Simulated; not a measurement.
# N3F12H12Ga4, a composed functional: a self-consistent calculation at fixed positions

Program: an electronic-structure code (development build), plane waves with its own PAW datasets. The cell is a crystal's, with a point defect. It was generated, and needn't be a real material.

## Input

Lengths are in Å, energies in eV and positions fractional. Keys for the starting density, mixing and convergence are left out.

```yaml
crystal:
  lattice:
    - [-5.498277, -2.61463, -4.899325]
    - [0.030859, -5.330953, 0.022066]
    - [-5.487785, 2.676348, 4.853673]
  atoms:
    - { symbol: "N", position: [0.293646, 0.343231, 0.478998] }
    - { symbol: "N", position: [0.027522, 0.842329, 0.203331] }
    - { symbol: "N", position: [0.531315, 0.850121, 0.707125] }
    - { symbol: F, position: [0.15546, 0.958921, 0.573774] }
    - { symbol: F, position: [0.649871, 0.961939, 0.073304] }
    - { symbol: F, position: [0.434306, 0.455444, 0.848936] }
    - { symbol: F, position: [0.935458, 0.45592, 0.346267] }
    - { symbol: F, position: [0.338527, 0.409195, 0.15925] }
    - { symbol: F, position: [0.84409, 0.406242, 0.656172] }
    - { symbol: F, position: [0.338416, 0.908205, 0.156095] }
    - { symbol: F, position: [0.839812, 0.907536, 0.656404] }
    - { symbol: H, position: [0.221999, 0.547236, 0.497932] }
    - { symbol: H, position: [0.720908, 0.546172, 0.994701] }
    - { symbol: H, position: [0.003504, 0.725151, 0.277155] }
    - { symbol: H, position: [0.505369, 0.727728, 0.783729] }
    - { symbol: H, position: [0.006864, 0.054507, 0.277171] }
    - { symbol: H, position: [0.506643, 0.040374, 0.772369] }
    - { symbol: H, position: [0.219823, 0.229457, 0.494534] }
    - { symbol: H, position: [0.726741, 0.225856, 0.997557] }
    - { symbol: Ga, position: [0.467912, 0.161534, 0.280866] }
    - { symbol: Ga, position: [0.973269, 0.150958, 0.771863] }
    - { symbol: Ga, position: [0.218064, 0.657143, 0.031579] }
    - { symbol: Ga, position: [0.719, 0.65602, 0.533045] }
    - { symbol: H, position: [0.347096, 0.36637, 0.582186] }
    - { symbol: H, position: [0.851122, 0.357393, 0.081701] }
    - { symbol: H, position: [0.414461, 0.860359, 0.642748] }
    - { symbol: H, position: [0.916834, 0.868082, 0.151306] }
    - { symbol: F, position: [0.112981, 0.383937, 0.884379] }
    - { symbol: F, position: [0.61027, 0.385576, 0.378973] }
    - { symbol: F, position: [0.118203, 0.880909, 0.886467] }
    - { symbol: F, position: [0.610214, 0.891699, 0.393893] }
kpoints:
  mp_grid: { grid: [3, 4, 3], shift: [0.5, 0.0, 0.0] }
magnetization:
  spin_polarized: false
scf:
  occupations: { method: fermi_dirac }
  lower_state_search: "off"
hamiltonian:
  pseudopotentials: { kind: paw }
  xc: { exchange: b88, correlation: pbe }
total_charge: 2
basis:
  ecutwfc: 420
```

## Result

- Free energy: -26244.1690 eV per cell, -846.5861 eV per atom (its zero depends on the PAW datasets)
- Energy extrapolated to zero smearing: -26244.0138 eV per cell
- Valence electrons: 161
- k-points at the start of the run: 19
- Spin: not polarised

Electrons near each atom are the smooth valence density's integral over a sphere (radii in Å: N 1.02, F 0.96, H 0.66, Ga 1.40). The spheres may overlap, only waves up to 11 Å⁻¹ are summed, and the values aren't ionic charges.

| Atom | Electrons |
|---|---|
| N 1 | 5.75 |
| N 2 | 5.67 |
| N 3 | 5.65 |
| F 4 | 6.67 |
| F 5 | 6.62 |
| F 6 | 6.63 |
| F 7 | 6.62 |
| F 8 | 6.72 |
| F 9 | 6.73 |
| F 10 | 6.73 |
| F 11 | 6.74 |
| H 12 | 0.96 |
| H 13 | 0.34 |
| H 14 | 0.89 |
| H 15 | 0.82 |
| H 16 | 0.90 |
| H 17 | 1.15 |
| H 18 | 0.97 |
| H 19 | 0.37 |
| Ga 20 | 13.26 |
| Ga 21 | 12.73 |
| Ga 22 | 13.36 |
| Ga 23 | 13.27 |
| H 24 | 1.24 |
| H 25 | 0.42 |
| H 26 | 0.92 |
| H 27 | 1.12 |
| F 28 | 6.73 |
| F 29 | 6.74 |
| F 30 | 6.71 |
| F 31 | 6.71 |

Long-wave Fourier components of the smooth valence density, as its integral over the cell times exp(-iG·r), in electrons:

| h k l | d, Å | Re | Im |
|---|---|---|---|
| 1 0 0 | 7.333 | -1.34 | -5.67 |
| 0 0 1 | 7.272 | -5.43 | -0.50 |
| 1 0 1 | 5.493 | -2.08 | -4.80 |
| 1 0 -1 | 4.887 | 12.9 | -55.7 |
| 0 1 -1 | 4.817 | 3.21 | 3.02 |
| 1 1 0 | 4.774 | -3.03 | 3.93 |
| 0 1 0 | 4.696 | 2.83 | 3.18 |
| 1 1 -1 | 4.664 | -2.36 | 4.72 |
| 2 0 0 | 3.666 | 2.23 | -4.53 |
| 0 0 2 | 3.636 | -5.96 | -2.56 |
| 1 -1 1 | 3.594 | -38.2 | 33.3 |
| 0 1 -2 | 3.566 | -37.7 | 37.7 |
| 1 1 1 | 3.545 | 39.3 | 34.1 |
| 2 1 0 | 3.545 | 37.0 | -35.8 |

This state isn't known to be the ground state.
